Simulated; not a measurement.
# La2F3O, PBE: a self-consistent calculation at fixed positions

Program: an electronic-structure code (development build), plane waves with its own PAW datasets. The cell is a crystal's, with a point defect. It was generated, and needn't be a real material.

## Input

Lengths are in Å, energies in eV and positions fractional. Keys for the starting density, mixing and convergence are left out.

```yaml
crystal:
  lattice:
    - [4.199529, 0.011708, 0.006309]
    - [-2.089625, 3.543432, -0.015107]
    - [-2.085892, 1.154284, 6.841795]
  atoms:
    - { symbol: La, position: [0.259473, 0.764192, 0.736144] }
    - { symbol: La, position: [0.763392, 0.253937, 0.267736] }
    - { symbol: F, position: [0.368363, 0.62245, 0.109476] }
    - { symbol: O, position: [0.629346, 0.375756, 0.891334] }
    - { symbol: F, position: [0.133501, 0.893963, 0.35877] }
    - { symbol: F, position: [0.872341, 0.115355, 0.631323] }
kpoints:
  mp_grid: { grid: [5, 5, 3], shift: [0.0, 0.5, 0.0] }
magnetization:
  spin_polarized: false
scf:
  occupations: { method: fermi_dirac }
  lower_state_search: "off"
hamiltonian:
  pseudopotentials: { kind: paw }
  xc: pbe
total_charge: 1
basis:
  ecutwfc: 420
```

## Result

- Free energy: -15514.2173 eV per cell, -2585.7029 eV per atom (its zero depends on the PAW datasets)
- Energy extrapolated to zero smearing: -15514.2173 eV per cell
- Valence electrons: 48
- k-points at the start of the run: 38
- Spin: not polarised

Electrons near each atom are the smooth valence density's integral over a sphere (radii in Å: La 1.40, F 0.96, O 0.95). The spheres may overlap, only waves up to 11 Å⁻¹ are summed, and the values aren't ionic charges.

| Atom | Electrons |
|---|---|
| La 1 | 8.03 |
| La 2 | 8.00 |
| F 3 | 6.67 |
| O 4 | 5.53 |
| F 5 | 6.72 |
| F 6 | 6.72 |

Long-wave Fourier components of the smooth valence density, as its integral over the cell times exp(-iG·r), in electrons:

| h k l | d, Å | Re | Im |
|---|---|---|---|
| 0 0 1 | 6.849 | -0.57 | -0.71 |
| 1 0 0 | 3.568 | 0.74 | -0.86 |
| 1 -1 -1 | 3.547 | 1.94 | 0.46 |
| 0 1 0 | 3.501 | 1.60 | 0.28 |
| 0 0 2 | 3.424 | -9.13 | -0.81 |
| 1 0 -1 | 3.418 | -9.22 | -0.38 |
| 1 -1 0 | 3.408 | -9.39 | 1.04 |
| 0 1 1 | 3.348 | -10.9 | 1.54 |
| 1 0 1 | 2.960 | -13.1 | -0.97 |
| 1 -1 -2 | 2.943 | -13.0 | 0.73 |
| 0 1 -1 | 2.929 | -13.0 | 0.30 |
| 1 0 -2 | 2.719 | -1.60 | -0.10 |
| 1 -1 1 | 2.718 | -1.27 | 0.39 |
| 0 1 2 | 2.677 | -1.30 | 0.48 |

This state isn't known to be the ground state.
